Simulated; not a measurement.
# SmIn3, PBE: a self-consistent calculation at fixed positions

Program: an electronic-structure code (development build), plane waves with its own PAW datasets. The cell is a known structure type with other elements put in, then strained and with its atoms displaced. It was generated, and needn't be a real material.

## Input

Lengths are in Å, energies in eV and positions fractional. Keys for the starting density, mixing and convergence are left out.

```yaml
crystal:
  lattice:
    - [5.041768, 0.030105, -0.057873]
    - [0.030105, 4.984856, 0.086218]
    - [-0.057873, 0.086218, 4.960474]
  atoms:
    - { symbol: Sm, position: [0.980821, 0.021641, 0.997668] }
    - { symbol: In, position: [0.02643, 0.497372, 0.485598] }
    - { symbol: In, position: [0.495985, 0.961965, 0.511539] }
    - { symbol: In, position: [0.47115, 0.504207, 0.954001] }
kpoints:
  mp_grid: { grid: [4, 4, 4], shift: [0.5, 0.0, 0.0] }
magnetization:
  spin_polarized: false
scf:
  occupations: { method: fermi_dirac }
  lower_state_search: "off"
hamiltonian:
  pseudopotentials: { kind: paw }
  xc: pbe
basis:
  ecutwfc: 420
```

## Result

- Free energy: -25034.8217 eV per cell, -6258.7054 eV per atom (its zero depends on the PAW datasets)
- Energy extrapolated to zero smearing: -25034.3908 eV per cell
- Valence electrons: 55
- k-points at the start of the run: 32
- Spin: not polarised

Electrons near each atom are the smooth valence density's integral over a sphere (radii in Å: Sm 1.40, In 1.40). The spheres may overlap, only waves up to 11 Å⁻¹ are summed, and the values aren't ionic charges.

| Atom | Electrons |
|---|---|
| Sm 1 | 13.61 |
| In 2 | 11.36 |
| In 3 | 11.35 |
| In 4 | 11.36 |

Long-wave Fourier components of the smooth valence density, as its integral over the cell times exp(-iG·r), in electrons:

| h k l | d, Å | Re | Im |
|---|---|---|---|
| 1 0 0 | 5.040 | 1.87 | -2.37 |
| 0 1 0 | 4.982 | 1.50 | 0.87 |
| 0 0 1 | 4.957 | 1.54 | 2.94 |
| 0 1 1 | 3.577 | 1.63 | -3.96 |
| 1 0 -1 | 3.576 | 1.56 | 5.01 |
| 1 1 0 | 3.566 | 1.61 | 0.20 |
| 1 -1 0 | 3.521 | 1.12 | 7.65 |
| 1 0 1 | 3.494 | 2.12 | -2.30 |
| 0 1 -1 | 3.454 | 1.94 | -2.06 |
| 1 -1 -1 | 2.928 | 29.9 | -1.61 |
| 1 1 1 | 2.906 | 29.4 | 4.09 |
| 1 1 -1 | 2.883 | 29.3 | -0.54 |
| 1 -1 1 | 2.817 | 27.9 | 2.89 |
| 2 0 0 | 2.520 | 25.3 | 2.18 |

This state isn't known to be the ground state.
